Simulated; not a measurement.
# Pt2FeF6Na, B3LYP: a self-consistent calculation at fixed positions

Program: an electronic-structure code (development build), plane waves with its own PAW datasets. The cell is a known structure type with other elements put in, then strained and with its atoms displaced. It was generated, and needn't be a real material.

## Input

Lengths are in Å, energies in eV and positions fractional. Keys for the starting density, mixing and convergence are left out.

```yaml
crystal:
  lattice:
    - [0.156494, 3.744642, 3.711698]
    - [3.860701, 0.044653, 3.82354]
    - [3.894817, 3.890599, 0.010537]
  atoms:
    - { symbol: Pt, position: [0.206352, 0.326553, 0.259293] }
    - { symbol: Pt, position: [0.739505, 0.732992, 0.76915] }
    - { symbol: Fe, position: [0.98159, 0.020839, 0.006214] }
    - { symbol: F, position: [0.765992, 0.235026, 0.229495] }
    - { symbol: F, position: [0.259241, 0.786955, 0.185347] }
    - { symbol: F, position: [0.256799, 0.781747, 0.757559] }
    - { symbol: F, position: [0.767942, 0.206469, 0.772022] }
    - { symbol: F, position: [0.179015, 0.256383, 0.779195] }
    - { symbol: F, position: [0.732966, 0.819143, 0.226007] }
    - { symbol: Na, position: [0.47383, 0.488776, 0.521552] }
kpoints:
  mp_grid: { grid: [3, 3, 2], shift: [0, 0, 0] }
magnetization:
  spin_polarized: false
scf:
  occupations: { method: fermi_dirac }
hamiltonian:
  pseudopotentials: { kind: paw }
  xc: b3lyp
total_charge: -2
basis:
  ecutwfc: 420
```

## Result

The hybrid ran on the mesh above. Its free energy and density were then corrected to a 4×4×4 mesh, by adding the change that a BLYP run showed between the two meshes.

- Free energy: -35882.5496 eV per cell, -3588.2550 eV per atom (its zero depends on the PAW datasets)
- Valence electrons: 105
- k-points at the start of the run: 10
- Spin: not polarised

Electrons near each atom are the smooth valence density's integral over a sphere (radii in Å: Pt 1.40, Fe 1.40, F 0.96, Na 1.40). The spheres may overlap, only waves up to 11 Å⁻¹ are summed, and the values aren't ionic charges.

| Atom | Electrons |
|---|---|
| Pt 1 | 16.96 |
| Pt 2 | 16.96 |
| Fe 3 | 20.14 |
| F 4 | 6.93 |
| F 5 | 6.88 |
| F 6 | 6.84 |
| F 7 | 6.89 |
| F 8 | 6.96 |
| F 9 | 6.90 |
| Na 10 | 9.14 |

Long-wave Fourier components of the smooth valence density, as its integral over the cell times exp(-iG·r), in electrons:

| h k l | d, Å | Re | Im |
|---|---|---|---|
| 1 1 1 | 4.450 | 15.9 | -2.02 |
| 0 0 1 | 4.434 | 13.2 | 0.86 |
| 0 1 0 | 4.383 | 4.95 | -1.37 |
| 1 0 0 | 4.212 | 11.2 | 1.33 |
| 0 1 1 | 3.794 | 7.13 | 3.24 |
| 1 0 1 | 3.791 | 6.16 | 1.24 |
| 1 1 0 | 3.760 | 6.35 | -0.71 |
| 1 1 2 | 2.752 | 27.7 | -6.65 |
| 1 2 1 | 2.716 | 25.2 | -1.88 |
| 0 1 -1 | 2.708 | 27.7 | 0.60 |
| 2 1 1 | 2.633 | 26.6 | -0.65 |
| 1 0 -1 | 2.627 | 25.5 | 4.67 |
| 1 -1 0 | 2.616 | 22.3 | 15.5 |
| 1 2 2 | 2.334 | -4.03 | 0.25 |

This state isn't known to be the ground state.
